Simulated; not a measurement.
# Cu2CaS2, PBE +U with spin-orbit coupling: a self-consistent calculation at fixed positions

Program: an electronic-structure code (development build), plane waves with its own PAW datasets. The cell matches entry 4001658 of the Crystallography Open Database, at 0.983 times its volume per atom.

## Input

Lengths are in Å, energies in eV and positions fractional. Keys for the starting density, mixing and convergence are left out.

```yaml
crystal:
  lattice:
    - [3.91800801, 0.0, 0.0]
    - [-1.959004, 3.39309438, 0.0]
    - [0.0, 0.0, 6.48659042]
  atoms:
    - { symbol: Cu, position: [0.3333, 0.6667, 0.37649], spin: 1, spin_axis: [0.0, 0.0, 1.0] }
    - { symbol: Cu, position: [0.6667, 0.3333, 0.62351], spin: 1, spin_axis: [0.0, 0.0, 1.0] }
    - { symbol: Ca, position: [0.0, 0.0, 0.0] }
    - { symbol: S, position: [0.3333, 0.6667, 0.7463] }
    - { symbol: S, position: [0.6667, 0.3333, 0.2537] }
kpoints:
  mp_grid: { grid: [5, 5, 3], shift: [0.0, 0.0, 0.5] }
magnetization:
  noncollinear: true
  spin_orbit: true
scf:
  occupations: { method: cold, width: 0.1049 }
hamiltonian:
  pseudopotentials: { kind: paw_fr }
  xc: pbe
  hubbard: { projectors: atomic, sites: [{ species: Cu, l: d, u_eff: 3.6 }] }
basis:
  ecutwfc: 420
```

## Result

- Free energy: -16876.3618 eV per cell, -3375.2724 eV per atom (its zero depends on the PAW datasets)
- Energy extrapolated to zero smearing: -16876.3618 eV per cell
- Valence electrons: 60
- k-points at the start of the run: 24
- Spin: spinor wavefunctions, with every site's spin moment under 0.01 μB

Electrons near each atom are the smooth valence density's integral over a sphere (radii in Å: Cu 1.40, Ca 1.40, S 1.32). The spheres may overlap, only waves up to 11 Å⁻¹ are summed, and the values aren't ionic charges.

| Atom | Electrons |
|---|---|
| Cu 1 | 18.65 |
| Cu 2 | 18.65 |
| Ca 3 | 8.49 |
| S 4 | 5.50 |
| S 5 | 5.50 |

Eigenvalues of the Hubbard occupation matrices (spin and orbital together):

- Cu 1 3d: 0.98 0.98 0.99 0.99 0.99 0.99 0.99 0.99 0.99 0.99
- Cu 2 3d: 0.98 0.98 0.99 0.99 0.99 0.99 0.99 0.99 0.99 0.99

Long-wave Fourier components of the smooth valence density, as its integral over the cell times exp(-iG·r), in electrons:

| h k l | d, Å | Re | Im |
|---|---|---|---|
| 0 0 1 | 6.487 | -17.1 | 0.00 |
| 1 -1 0 | 3.393 | -12.4 | 0.00 |
| 0 1 0 | 3.393 | -12.3 | 0.00 |
| 1 0 0 | 3.393 | -12.3 | 0.00 |
| 0 0 2 | 3.243 | 0.54 | 0.00 |
| 1 -1 1 | 3.007 | 29.2 | 0.00 |
| 1 -1 -1 | 3.007 | 2.94 | 0.00 |
| 0 1 1 | 3.007 | 29.2 | 0.00 |
| 0 1 -1 | 3.007 | 2.93 | 0.00 |
| 1 0 1 | 3.007 | 2.93 | 0.00 |
| 1 0 -1 | 3.007 | 29.2 | 0.00 |
| 1 -1 2 | 2.345 | -16.4 | 0.00 |
| 1 -1 -2 | 2.345 | 27.8 | 0.00 |
| 0 1 2 | 2.345 | -16.4 | 0.00 |

This state isn't known to be the ground state.
